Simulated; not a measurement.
# F, r2SCAN: a self-consistent calculation at fixed positions

Program: an electronic-structure code (development build), plane waves with its own PAW datasets. The system is an isolated atom, molecule or cluster in a periodic box.

## Input

Lengths are in Å, energies in eV and positions fractional. Keys for the starting density, mixing and convergence are left out.

```yaml
crystal:
  lattice:
    - [11.408549, 0.0, 0.0]
    - [0.0, 9.7558, 0.0]
    - [0.0, 0.0, 10.018071]
  atoms:
    - { symbol: F, position: [0.559604, 0.028445, 0.20476] }
kpoints:
  mp_grid: { grid: [1, 1, 1], shift: [0.0, 0.0, 0.0] }
magnetization:
  spin_polarized: false
scf:
  occupations: { method: fermi_dirac }
  lower_state_search: "off"
hamiltonian:
  pseudopotentials: { kind: paw }
  xc: r2scan
basis:
  ecutwfc: 500
```

## Result

- Free energy: -804.8860 eV per cell, -804.8860 eV per atom (its zero depends on the PAW datasets)
- Energy extrapolated to zero smearing: -804.7508 eV per cell
- Valence electrons: 7
- k-points at the start of the run: 1
- Spin: not polarised

Electrons near each atom are the smooth valence density's integral over a sphere (radii in Å: F 0.96). The spheres may overlap, only waves up to 11 Å⁻¹ are summed, and the values aren't ionic charges.

| Atom | Electrons |
|---|---|
| F 1 | 6.26 |

Long-wave Fourier components of the smooth valence density, as its integral over the cell times exp(-iG·r), in electrons:

| h k l | d, Å | Re | Im |
|---|---|---|---|
| 1 0 0 | 11.409 | -6.38 | 2.51 |
| 0 0 1 | 10.018 | 1.91 | -6.54 |
| 0 1 0 | 9.756 | 6.69 | -1.21 |
| 1 0 1 | 7.528 | 0.60 | 6.64 |
| 1 0 -1 | 7.528 | -4.08 | -5.28 |
| 1 1 0 | 7.415 | -5.67 | 3.50 |
| 1 -1 0 | 7.415 | -6.53 | 1.30 |
| 0 1 1 | 6.989 | 0.70 | -6.58 |
| 0 1 -1 | 6.989 | 2.96 | 5.92 |
| 1 1 1 | 5.960 | 1.72 | 6.26 |
| 1 1 -1 | 5.960 | -4.82 | -4.34 |
| 1 -1 1 | 5.960 | -0.57 | 6.46 |
| 1 -1 -1 | 5.960 | -2.99 | -5.75 |
| 2 0 0 | 5.704 | 4.72 | -4.39 |

This state isn't known to be the ground state.
